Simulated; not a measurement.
# Si2TbPCuHf, r2SCAN +U: a self-consistent calculation at fixed positions

Program: an electronic-structure code (development build), plane waves with its own PAW datasets. The cell is a stack of two films. It was generated, and needn't be a real material.

## Input

Lengths are in Å, energies in eV and positions fractional. Keys for the starting density, mixing and convergence are left out.

```yaml
crystal:
  lattice:
    - [6.082458, -0.0913, -0.043655]
    - [-0.670624, 3.703348, 0.019373]
    - [-0.047532, 0.026517, 6.686586]
  atoms:
    - { symbol: Si, position: [0.995814, 0.217974, 0.247138], spin: 0.0 }
    - { symbol: Si, position: [0.859005, 0.634562, 0.127708], spin: 0.0 }
    - { symbol: Tb, position: [0.427646, 0.91352, 0.185511], spin: 6.0 }
    - { symbol: P, position: [0.994074, 0.522344, 0.808293], spin: 0.0 }
    - { symbol: Cu, position: [0.417869, 0.523708, 0.804926], spin: 1.0 }
    - { symbol: Hf, position: [0.772618, 0.006857, 0.618987], spin: 0.0 }
kpoints:
  mp_grid: { grid: [3, 5, 3], shift: [0.0, 0.5, 0.0] }
magnetization:
  spin_polarized: true
scf:
  occupations: { method: fermi_dirac, width: 0.0106 }
hamiltonian:
  pseudopotentials: { kind: paw }
  xc: r2scan
  hubbard:
    projectors: all-electron-ortho-atomic
    sites:
      - { species: Cu, l: d, u_eff: 5.9 }
      - { species: Tb, l: f, u_eff: 3.1 }
total_charge: 2
basis:
  ecutwfc: 500
```

## Result

- Free energy: -34373.5937 eV per cell, -5728.9323 eV per atom (its zero depends on the PAW datasets)
- Energy extrapolated to zero smearing: -34373.5932 eV per cell
- Valence electrons: 75
- k-points at the start of the run: 23
- Spin: collinear
- Total spin moment of the cell: about 6.7 μB

Electrons near each atom are the smooth valence density's integral over a sphere (radii in Å: Si 1.40, Tb 1.40, P 1.39, Cu 1.40, Hf 1.40). The spheres may overlap, only waves up to 11 Å⁻¹ are summed, and the values aren't ionic charges. The spin moments are the program's own, from other spheres that don't overlap.

| Atom | Electrons | Spin moment, μB |
|---|---|---|
| Si 1 | 3.45 | -0.01 |
| Si 2 | 3.48 | 0.00 |
| Tb 3 | 16.35 | 6.12 |
| P 4 | 4.41 | 0.00 |
| Cu 5 | 18.15 | 0.01 |
| Hf 6 | 23.55 | 0.07 |

Long-wave Fourier components of the smooth valence density, as its integral over the cell times exp(-iG·r), in electrons:

| h k l | d, Å | Re | Im |
|---|---|---|---|
| 0 0 1 | 6.686 | -0.93 | 16.1 |
| 1 0 0 | 5.968 | -17.8 | 9.37 |
| 1 0 -1 | 4.481 | 0.84 | -19.2 |
| 1 0 1 | 4.425 | -21.1 | -19.2 |
| 0 1 0 | 3.693 | 11.5 | 8.13 |
| 1 -1 0 | 3.452 | -0.09 | 29.0 |
| 0 0 2 | 3.343 | -22.1 | -17.6 |
| 0 1 1 | 3.243 | -12.4 | -8.15 |
| 0 1 -1 | 3.222 | -18.7 | 17.3 |
| 1 -1 -1 | 3.086 | 16.5 | -30.9 |
| 1 -1 1 | 3.050 | -21.1 | 10.5 |
| 2 0 0 | 2.984 | 0.42 | 27.5 |
| 1 0 -2 | 2.932 | -3.88 | 12.5 |
| 1 0 2 | 2.901 | 32.8 | 7.19 |

This state isn't known to be the ground state. An open f shell has many self-consistent states, and a run often ends in a higher one.
